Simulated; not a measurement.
# O12Ti4B4, PBE +U: a self-consistent calculation at fixed positions

Program: an electronic-structure code (development build), plane waves with its own PAW datasets. The cell matches entry 8103469 of the Crystallography Open Database, at 0.992 times its volume per atom.

## Input

Lengths are in Å, energies in eV and positions fractional. Keys for the starting density, mixing and convergence are left out.

```yaml
crystal:
  lattice:
    - [0.0, 2.69038221, 9.93974133]
    - [4.65986773, 0.0, 0.0]
    - [0.0, -2.69037224, 4.96987066]
  atoms:
    - { symbol: O, position: [0.100815, 0.850815, 0.54837] }
    - { symbol: O, position: [0.600815, 0.350815, 0.54837] }
    - { symbol: O, position: [0.25, 0.29837, 0.25] }
    - { symbol: O, position: [0.75, 0.79837, 0.25] }
    - { symbol: O, position: [0.399185, 0.850815, 0.95163] }
    - { symbol: O, position: [0.899185, 0.350815, 0.95163] }
    - { symbol: O, position: [0.399185, 0.649185, 0.45163] }
    - { symbol: O, position: [0.899185, 0.149185, 0.45163] }
    - { symbol: O, position: [0.25, 0.20163, 0.75] }
    - { symbol: O, position: [0.75, 0.70163, 0.75] }
    - { symbol: O, position: [0.100815, 0.649185, 0.04837] }
    - { symbol: O, position: [0.600815, 0.149185, 0.04837] }
    - { symbol: Ti, position: [0.0, 0.0, 0.0], spin: 1.0 }
    - { symbol: Ti, position: [0.5, 0.5, 0.0], spin: 1.0 }
    - { symbol: Ti, position: [0.0, 0.5, 0.5], spin: 1.0 }
    - { symbol: Ti, position: [0.5, 0.0, 0.5], spin: 1.0 }
    - { symbol: B, position: [0.25, 0.0, 0.25] }
    - { symbol: B, position: [0.75, 0.5, 0.25] }
    - { symbol: B, position: [0.25, 0.5, 0.75] }
    - { symbol: B, position: [0.75, 0.0, 0.75] }
kpoints:
  mp_grid: { grid: [3, 4, 5], shift: [0.5, 0.0, 0.5] }
magnetization:
  spin_polarized: true
scf:
  occupations: { method: gaussian, width: 0.0246 }
hamiltonian:
  pseudopotentials: { kind: paw }
  xc: pbe
  hubbard:
    projectors: all-electron-ortho-atomic
    sites: [{ species: Ti, l: d, u_eff: 1.96 }]
basis:
  ecutwfc: 420
```

## Result

- Free energy: -17448.7573 eV per cell, -872.4379 eV per atom (its zero depends on the PAW datasets)
- Energy extrapolated to zero smearing: -17448.7573 eV per cell
- Valence electrons: 132
- k-points at the start of the run: 31 (the crystal's symmetry wasn't imposed)
- Spin: collinear
- Total spin moment of the cell: about 4.0 μB

Electrons near each atom are the smooth valence density's integral over a sphere (radii in Å: O 0.95, Ti 1.40, B 1.15). The spheres may overlap, only waves up to 11 Å⁻¹ are summed, and the values aren't ionic charges. The spin moments are the program's own, from other spheres that don't overlap.

| Atom | Electrons | Spin moment, μB |
|---|---|---|
| O 1 | 5.92 | -0.01 |
| O 2 | 5.92 | -0.01 |
| O 3 | 5.92 | -0.01 |
| O 4 | 5.92 | -0.01 |
| O 5 | 5.92 | -0.01 |
| O 6 | 5.92 | -0.01 |
| O 7 | 5.92 | -0.01 |
| O 8 | 5.92 | -0.01 |
| O 9 | 5.92 | -0.01 |
| O 10 | 5.92 | -0.01 |
| O 11 | 5.92 | -0.01 |
| O 12 | 5.92 | -0.01 |
| Ti 13 | 11.30 | 0.73 |
| Ti 14 | 11.31 | 0.74 |
| Ti 15 | 11.30 | 0.73 |
| Ti 16 | 11.31 | 0.74 |
| B 17 | 5.16 | 0.01 |
| B 18 | 5.16 | 0.01 |
| B 19 | 5.16 | 0.01 |
| B 20 | 5.16 | 0.01 |

Long-wave Fourier components of the smooth valence density, as its integral over the cell times exp(-iG·r), in electrons:

| h k l | d, Å | Re | Im |
|---|---|---|---|
| 2 0 0 | 3.549 | 18.5 | 0.00 |
| 1 1 1 | 3.549 | 18.5 | 0.00 |
| 1 -1 1 | 3.549 | 18.5 | 0.00 |
| 2 1 1 | 3.399 | -0.04 | 0.00 |
| 2 -1 1 | 3.399 | -0.04 | 0.00 |
| 0 1 1 | 2.989 | -0.06 | 0.00 |
| 0 1 -1 | 2.989 | -0.06 | 0.00 |
| 2 1 0 | 2.823 | -0.12 | 0.00 |
| 2 -1 0 | 2.823 | 0.12 | 0.00 |
| 3 0 2 | 2.797 | -0.10 | 0.00 |
| 3 1 1 | 2.738 | 37.7 | 0.00 |
| 3 -1 1 | 2.738 | 37.7 | 0.00 |
| 2 0 2 | 2.738 | 37.6 | 0.00 |
| 4 0 2 | 2.485 | -25.8 | 0.00 |

This state isn't known to be the ground state.
